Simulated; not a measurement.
# YS2Rb, r2SCAN: a self-consistent calculation at fixed positions

Program: an electronic-structure code (development build), plane waves with its own PAW datasets. The cell is a known structure type with other elements put in, at an estimated volume. It was generated, and needn't be a real material.

## Input

Lengths are in Å, energies in eV and positions fractional. Keys for the starting density, mixing and convergence are left out.

```yaml
crystal:
  lattice:
    - [2.0696, 3.584648, 0.0]
    - [-2.0696, 3.584648, 0.0]
    - [-2.0696, 1.194879, 7.687562]
  atoms:
    - { symbol: "Y", position: [0.5, 0.0, 0.5] }
    - { symbol: S, position: [0.232, 0.536, 0.696] }
    - { symbol: S, position: [0.768, 0.464, 0.304] }
    - { symbol: Rb, position: [0.0, 0.0, 0.0] }
kpoints:
  mp_grid: { grid: [5, 5, 3], shift: [0.0, 0.0, 0.0] }
magnetization:
  spin_polarized: false
scf:
  occupations: { method: fermi_dirac }
  lower_state_search: "off"
hamiltonian:
  pseudopotentials: { kind: paw }
  xc: r2scan
basis:
  ecutwfc: 500
```

## Result

- Free energy: -8957.9666 eV per cell, -2239.4916 eV per atom (its zero depends on the PAW datasets)
- Energy extrapolated to zero smearing: -8957.9666 eV per cell
- Valence electrons: 32
- k-points at the start of the run: 24
- Spin: not polarised

Electrons near each atom are the smooth valence density's integral over a sphere (radii in Å: Y 1.40, S 1.32, Rb 1.40). The spheres may overlap, only waves up to 11 Å⁻¹ are summed, and the values aren't ionic charges.

| Atom | Electrons |
|---|---|
| Y 1 | 8.69 |
| S 2 | 5.38 |
| S 3 | 5.38 |
| Rb 4 | 7.48 |

Long-wave Fourier components of the smooth valence density, as its integral over the cell times exp(-iG·r), in electrons:

| h k l | d, Å | Re | Im |
|---|---|---|---|
| 0 0 1 | 7.688 | -5.34 | 0.00 |
| 0 0 2 | 3.844 | 6.02 | 0.00 |
| 0 1 1 | 3.542 | -0.26 | 0.00 |
| 1 0 0 | 3.542 | -0.26 | 0.00 |
| 1 1 0 | 3.542 | -0.26 | 0.00 |
| 1 1 1 | 3.423 | 4.34 | 0.00 |
| 0 1 0 | 3.423 | 4.34 | 0.00 |
| 1 0 -1 | 3.423 | 4.34 | 0.00 |
| 0 1 2 | 3.044 | 14.5 | 0.00 |
| 1 0 1 | 3.044 | 14.5 | 0.00 |
| 1 1 -1 | 3.044 | 14.5 | 0.00 |
| 0 1 -1 | 2.830 | 1.58 | 0.00 |
| 1 0 -2 | 2.830 | 1.58 | 0.00 |
| 1 1 2 | 2.830 | 1.58 | 0.00 |

This state isn't known to be the ground state.
